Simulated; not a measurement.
# ScPt, PBE: a self-consistent calculation at fixed positions

Program: an electronic-structure code (development build), plane waves with its own PAW datasets. The cell is a known structure type with other elements put in, then strained and with its atoms displaced. It was generated, and needn't be a real material.

## Input

Lengths are in Å, energies in eV and positions fractional. Keys for the starting density, mixing and convergence are left out.

```yaml
crystal:
  lattice:
    - [3.376068, 0.04925, -0.078078]
    - [0.04925, 3.172755, -0.103794]
    - [-0.078078, -0.103794, 3.43456]
  atoms:
    - { symbol: Sc, position: [0.506281, 0.51822, 0.494092] }
    - { symbol: Pt, position: [0.024943, 0.016978, 0.024547] }
kpoints:
  mp_grid: { grid: [5, 6, 5], shift: [0.0, 0.0, 0.0] }
magnetization:
  spin_polarized: false
scf:
  occupations: { method: fermi_dirac }
  lower_state_search: "off"
hamiltonian:
  pseudopotentials: { kind: paw }
  xc: pbe
basis:
  ecutwfc: 420
```

## Result

- Free energy: -14661.1135 eV per cell, -7330.5568 eV per atom (its zero depends on the PAW datasets)
- Energy extrapolated to zero smearing: -14661.0843 eV per cell
- Valence electrons: 29
- k-points at the start of the run: 76
- Spin: not polarised

Electrons near each atom are the smooth valence density's integral over a sphere (radii in Å: Sc 1.40, Pt 1.40). The spheres may overlap, only waves up to 11 Å⁻¹ are summed, and the values aren't ionic charges.

| Atom | Electrons |
|---|---|
| Sc 1 | 9.61 |
| Pt 2 | 16.99 |

Long-wave Fourier components of the smooth valence density, as its integral over the cell times exp(-iG·r), in electrons:

| h k l | d, Å | Re | Im |
|---|---|---|---|
| 0 0 1 | 3.427 | 5.04 | -2.16 |
| 1 0 0 | 3.372 | 4.98 | -1.63 |
| 0 1 0 | 3.167 | 4.80 | -0.46 |
| 1 0 -1 | 2.459 | 13.9 | -0.42 |
| 0 1 -1 | 2.401 | 13.4 | -0.36 |
| 1 0 1 | 2.352 | 12.7 | -2.52 |
| 1 1 0 | 2.342 | 12.7 | -2.88 |
| 1 -1 0 | 2.277 | 12.6 | -0.04 |
| 0 1 1 | 2.257 | 12.2 | -2.36 |
| 1 1 -1 | 2.006 | 2.26 | 0.09 |
| 1 -1 1 | 1.909 | 1.86 | -1.59 |
| 1 -1 -1 | 1.884 | 1.86 | 0.44 |
| 1 1 1 | 1.868 | 1.39 | -1.81 |
| 0 0 2 | 1.713 | 7.57 | -1.19 |

This state isn't known to be the ground state.
